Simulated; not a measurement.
# P4Ir4Ba2, a composed functional: a self-consistent calculation at fixed positions

Program: an electronic-structure code (development build), plane waves with its own PAW datasets. The cell is strained, with displaced atoms. It was generated, and needn't be a real material.

## Input

Lengths are in Å, energies in eV and positions fractional. Keys for the starting density, mixing and convergence are left out.

```yaml
crystal:
  lattice:
    - [0.005532, 7.95997, 0.016178]
    - [3.977087, 0.002766, -0.002358]
    - [1.993683, 1.97849, -6.305141]
  atoms:
    - { symbol: P, position: [0.183006, 0.355321, 0.249911] }
    - { symbol: P, position: [0.655346, 0.392375, 0.295829] }
    - { symbol: P, position: [0.32828, 0.657187, 0.693946] }
    - { symbol: P, position: [0.851353, 0.690517, 0.685631] }
    - { symbol: Ir, position: [0.392199, 0.26446, 0.499535] }
    - { symbol: Ir, position: [0.905418, 0.284997, 0.454041] }
    - { symbol: Ir, position: [0.129127, 0.74084, 0.519608] }
    - { symbol: Ir, position: [0.625834, 0.72744, 0.49949] }
    - { symbol: Ba, position: [0.030514, 0.048699, 0.959727] }
    - { symbol: Ba, position: [0.473965, 0.95369, 0.005127] }
kpoints:
  mp_grid: { grid: [3, 5, 3], shift: [0.5, 0.0, 0.5] }
magnetization:
  spin_polarized: false
scf:
  occupations: { method: fermi_dirac }
  lower_state_search: "off"
hamiltonian:
  pseudopotentials: { kind: paw }
  xc: { exchange: { pbe: 0.5, rpbe: 0.5 }, correlation: vwn5 }
basis:
  ecutwfc: 420
```

## Result

- Free energy: -63265.6156 eV per cell, -6326.5616 eV per atom (its zero depends on the PAW datasets)
- Energy extrapolated to zero smearing: -63265.5375 eV per cell
- Valence electrons: 108
- k-points at the start of the run: 23
- Spin: not polarised

Electrons near each atom are the smooth valence density's integral over a sphere (radii in Å: P 1.39, Ir 1.40, Ba 1.40). The spheres may overlap, only waves up to 11 Å⁻¹ are summed, and the values aren't ionic charges.

| Atom | Electrons |
|---|---|
| P 1 | 4.94 |
| P 2 | 5.50 |
| P 3 | 5.48 |
| P 4 | 5.18 |
| Ir 5 | 16.49 |
| Ir 6 | 16.24 |
| Ir 7 | 16.42 |
| Ir 8 | 16.36 |
| Ba 9 | 7.47 |
| Ba 10 | 7.46 |

Long-wave Fourier components of the smooth valence density, as its integral over the cell times exp(-iG·r), in electrons:

| h k l | d, Å | Re | Im |
|---|---|---|---|
| 1 0 0 | 7.600 | 0.40 | -4.89 |
| 0 0 1 | 6.308 | -48.2 | -1.27 |
| 1 0 1 | 5.770 | 3.98 | -1.28 |
| 1 0 -1 | 4.270 | -3.24 | -1.86 |
| 2 0 0 | 3.800 | 10.5 | -1.11 |
| 0 1 1 | 3.794 | 4.12 | 1.19 |
| 0 1 0 | 3.792 | -3.08 | 1.07 |
| 2 0 1 | 3.791 | 0.20 | 0.54 |
| 1 1 1 | 3.524 | -3.87 | -1.48 |
| 1 -1 0 | 3.519 | 1.22 | -0.07 |
| 1 1 0 | 3.279 | -1.20 | -4.83 |
| 1 0 2 | 3.279 | -7.75 | 1.97 |
| 1 -1 -1 | 3.279 | -3.30 | 1.28 |
| 0 0 2 | 3.154 | 39.8 | 3.06 |

This state isn't known to be the ground state.
